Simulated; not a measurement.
# CdSnNa2S4, r2SCAN: a self-consistent calculation at fixed positions

Program: an electronic-structure code (development build), plane waves with its own PAW datasets. The cell matches entry 7011307 of the Crystallography Open Database, at 0.975 times its volume per atom.

## Input

Lengths are in Å, energies in eV and positions fractional. Keys for the starting density, mixing and convergence are left out.

```yaml
crystal:
  lattice:
    - [4.602361, 4.671282, 0.0]
    - [4.602361, -4.671282, 0.0]
    - [4.609402, 0.0, -4.636841]
  atoms:
    - { symbol: Cd, position: [0.0054, 0.9946, 0.5] }
    - { symbol: Sn, position: [0.25505, 0.74495, 0.0] }
    - { symbol: Na, position: [0.7966, 0.2034, 0.0] }
    - { symbol: Na, position: [0.5373, 0.4627, 0.5] }
    - { symbol: S, position: [0.6156, 0.8502, 0.9741] }
    - { symbol: S, position: [0.1498, 0.3844, 0.0259] }
    - { symbol: S, position: [0.3335, 0.0803, 0.5618] }
    - { symbol: S, position: [0.9197, 0.6665, 0.4382] }
kpoints:
  mp_grid: { grid: [4, 4, 4], shift: [0.0, 0.0, 0.5] }
magnetization:
  spin_polarized: false
scf:
  occupations: { method: fermi_dirac }
  lower_state_search: "off"
hamiltonian:
  pseudopotentials: { kind: paw }
  xc: r2scan
basis:
  ecutwfc: 500
```

## Result

- Free energy: -20914.6809 eV per cell, -2614.3351 eV per atom (its zero depends on the PAW datasets)
- Energy extrapolated to zero smearing: -20914.6809 eV per cell
- Valence electrons: 76
- k-points at the start of the run: 20
- Spin: not polarised

Electrons near each atom are the smooth valence density's integral over a sphere (radii in Å: Cd 1.40, Sn 1.40, Na 1.40, S 1.32). The spheres may overlap, only waves up to 11 Å⁻¹ are summed, and the values aren't ionic charges.

| Atom | Electrons |
|---|---|
| Cd 1 | 18.82 |
| Sn 2 | 12.47 |
| Na 3 | 8.22 |
| Na 4 | 8.35 |
| S 5 | 5.43 |
| S 6 | 5.43 |
| S 7 | 5.43 |
| S 8 | 5.43 |

Long-wave Fourier components of the smooth valence density, as its integral over the cell times exp(-iG·r), in electrons:

| h k l | d, Å | Re | Im |
|---|---|---|---|
| 1 0 1 | 5.357 | -8.75 | -7.48 |
| 0 1 1 | 5.357 | -8.75 | 7.48 |
| 0 1 0 | 5.351 | 12.5 | 4.99 |
| 1 0 0 | 5.351 | 12.5 | -4.99 |
| 1 -1 0 | 4.671 | 7.01 | 0.28 |
| 0 0 1 | 4.637 | -5.47 | 0.00 |
| 1 1 1 | 4.602 | -5.51 | 0.00 |
| 1 -1 1 | 3.291 | -34.0 | 20.2 |
| 1 -1 -1 | 3.291 | -34.0 | 20.2 |
| 0 2 1 | 3.279 | -35.3 | 3.38 |
| 2 0 1 | 3.279 | -35.3 | -3.38 |
| 1 1 2 | 3.269 | 25.3 | 0.00 |
| 1 1 0 | 3.264 | 25.2 | 0.00 |
| 1 -2 -1 | 2.812 | -11.7 | -0.92 |

This state isn't known to be the ground state.
